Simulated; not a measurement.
# CsZn4As3, r2SCAN: a self-consistent calculation at fixed positions

Program: an electronic-structure code (development build), plane waves with its own PAW datasets. The cell is strained, with displaced atoms. It was generated, and needn't be a real material.

## Input

Lengths are in Å, energies in eV and positions fractional. Keys for the starting density, mixing and convergence are left out.

```yaml
crystal:
  lattice:
    - [4.261318, -0.010386, -0.025822]
    - [-0.010386, 4.290624, 0.007607]
    - [-0.065319, 0.019244, 10.687974]
  atoms:
    - { symbol: Cs, position: [0.024105, 0.971995, 0.492291] }
    - { symbol: Zn, position: [0.94384, 0.479349, 0.171164] }
    - { symbol: Zn, position: [0.517887, 0.978356, 0.150308] }
    - { symbol: Zn, position: [0.945005, 0.468824, 0.837401] }
    - { symbol: Zn, position: [0.561888, 0.994775, 0.845018] }
    - { symbol: As, position: [0.533392, 0.501018, 0.284636] }
    - { symbol: As, position: [0.508093, 0.49805, 0.694899] }
    - { symbol: As, position: [0.995718, 0.021783, 0.000393] }
kpoints:
  mp_grid: { grid: [4, 4, 2], shift: [0.5, 0.0, 0.5] }
magnetization:
  spin_polarized: false
scf:
  occupations: { method: fermi_dirac }
  lower_state_search: "off"
hamiltonian:
  pseudopotentials: { kind: paw }
  xc: r2scan
basis:
  ecutwfc: 500
```

## Result

- Free energy: -33584.4344 eV per cell, -4198.0543 eV per atom (its zero depends on the PAW datasets)
- Energy extrapolated to zero smearing: -33584.4335 eV per cell
- Valence electrons: 102
- k-points at the start of the run: 16
- Spin: not polarised

Electrons near each atom are the smooth valence density's integral over a sphere (radii in Å: Cs 1.40, Zn 1.40, As 1.40). The spheres may overlap, only waves up to 11 Å⁻¹ are summed, and the values aren't ionic charges.

| Atom | Electrons |
|---|---|
| Cs 1 | 6.68 |
| Zn 2 | 11.38 |
| Zn 3 | 11.16 |
| Zn 4 | 11.19 |
| Zn 5 | 11.15 |
| As 6 | 14.29 |
| As 7 | 14.04 |
| As 8 | 14.17 |

Long-wave Fourier components of the smooth valence density, as its integral over the cell times exp(-iG·r), in electrons:

| h k l | d, Å | Re | Im |
|---|---|---|---|
| 0 0 1 | 10.687 | 23.2 | -1.03 |
| 0 0 2 | 5.344 | -20.5 | -1.96 |
| 0 1 0 | 4.291 | -7.33 | -2.39 |
| 1 0 0 | 4.261 | -7.47 | 14.3 |
| 0 1 1 | 3.986 | 16.8 | -2.29 |
| 0 1 -1 | 3.977 | 13.7 | -3.78 |
| 1 0 -1 | 3.975 | 12.3 | 6.08 |
| 1 0 1 | 3.942 | 12.0 | 6.32 |
| 0 0 3 | 3.562 | -12.1 | 3.21 |
| 1 0 -2 | 3.352 | 32.5 | -11.3 |
| 0 1 2 | 3.351 | 36.5 | 2.24 |
| 0 1 -2 | 3.340 | 33.9 | -1.98 |
| 1 0 2 | 3.312 | 26.7 | -3.39 |
| 1 -1 0 | 3.031 | 0.52 | 0.41 |

This state isn't known to be the ground state.
